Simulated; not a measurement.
# RbC3Cl, revPBE0: a self-consistent calculation at fixed positions

Program: an electronic-structure code (development build), plane waves with its own PAW datasets. The cell is a known structure type with other elements put in, at an estimated volume. It was generated, and needn't be a real material.

## Input

Lengths are in Å, energies in eV and positions fractional. Keys for the starting density, mixing and convergence are left out.

```yaml
crystal:
  lattice:
    - [3.040537, 1.755456, 2.719444]
    - [-3.040537, 1.755456, 2.719444]
    - [0.0, -3.510912, 2.719444]
  atoms:
    - { symbol: Rb, position: [0.0, 0.0, 0.0] }
    - { symbol: C, position: [0.5277, 0.1389, 0.5277] }
    - { symbol: C, position: [0.5277, 0.5277, 0.1389] }
    - { symbol: C, position: [0.1389, 0.5277, 0.5277] }
    - { symbol: Cl, position: [0.4668, 0.4668, 0.4668] }
kpoints:
  mp_grid: { grid: [3, 3, 3], shift: [0, 0, 0] }
magnetization:
  spin_polarized: false
scf:
  occupations: { method: gaussian, width: 0.1167 }
hamiltonian:
  pseudopotentials: { kind: paw }
  xc: revpbe0
basis:
  ecutwfc: 420
```

## Result

The hybrid ran on the mesh above. Its free energy and density were then corrected to a 4×4×4 mesh, by adding the change that a revPBE run showed between the two meshes.

- Free energy: -5092.1217 eV per cell, -1018.4243 eV per atom (its zero depends on the PAW datasets)
- Valence electrons: 28
- k-points at the start of the run: 6
- Spin: not polarised

Electrons near each atom are the smooth valence density's integral over a sphere (radii in Å: Rb 1.40, C 1.06, Cl 1.28). The spheres may overlap, only waves up to 11 Å⁻¹ are summed, and the values aren't ionic charges.

| Atom | Electrons |
|---|---|
| Rb 1 | 7.50 |
| C 2 | 4.03 |
| C 3 | 4.03 |
| C 4 | 4.03 |
| Cl 5 | 8.42 |

Long-wave Fourier components of the smooth valence density, as its integral over the cell times exp(-iG·r), in electrons:

| h k l | d, Å | Re | Im |
|---|---|---|---|
| 0 0 1 | 4.425 | -2.77 | -2.24 |
| 0 1 0 | 4.425 | -2.77 | -2.24 |
| 1 0 0 | 4.425 | -2.77 | -2.24 |
| 0 1 1 | 3.225 | 7.65 | 4.88 |
| 1 0 1 | 3.225 | 7.65 | 4.88 |
| 1 1 0 | 3.225 | 7.65 | 4.88 |
| 0 1 -1 | 3.041 | 6.21 | 0.00 |
| 1 -1 0 | 3.041 | 6.21 | 0.00 |
| 1 0 -1 | 3.041 | 6.21 | 0.00 |
| 1 1 1 | 2.719 | 3.54 | -7.52 |
| 1 -1 1 | 2.506 | 4.76 | -2.33 |
| 1 1 -1 | 2.506 | 4.76 | -2.33 |
| 1 -1 -1 | 2.506 | 4.76 | 2.33 |
| 0 0 2 | 2.212 | 6.71 | -1.65 |

This state isn't known to be the ground state.
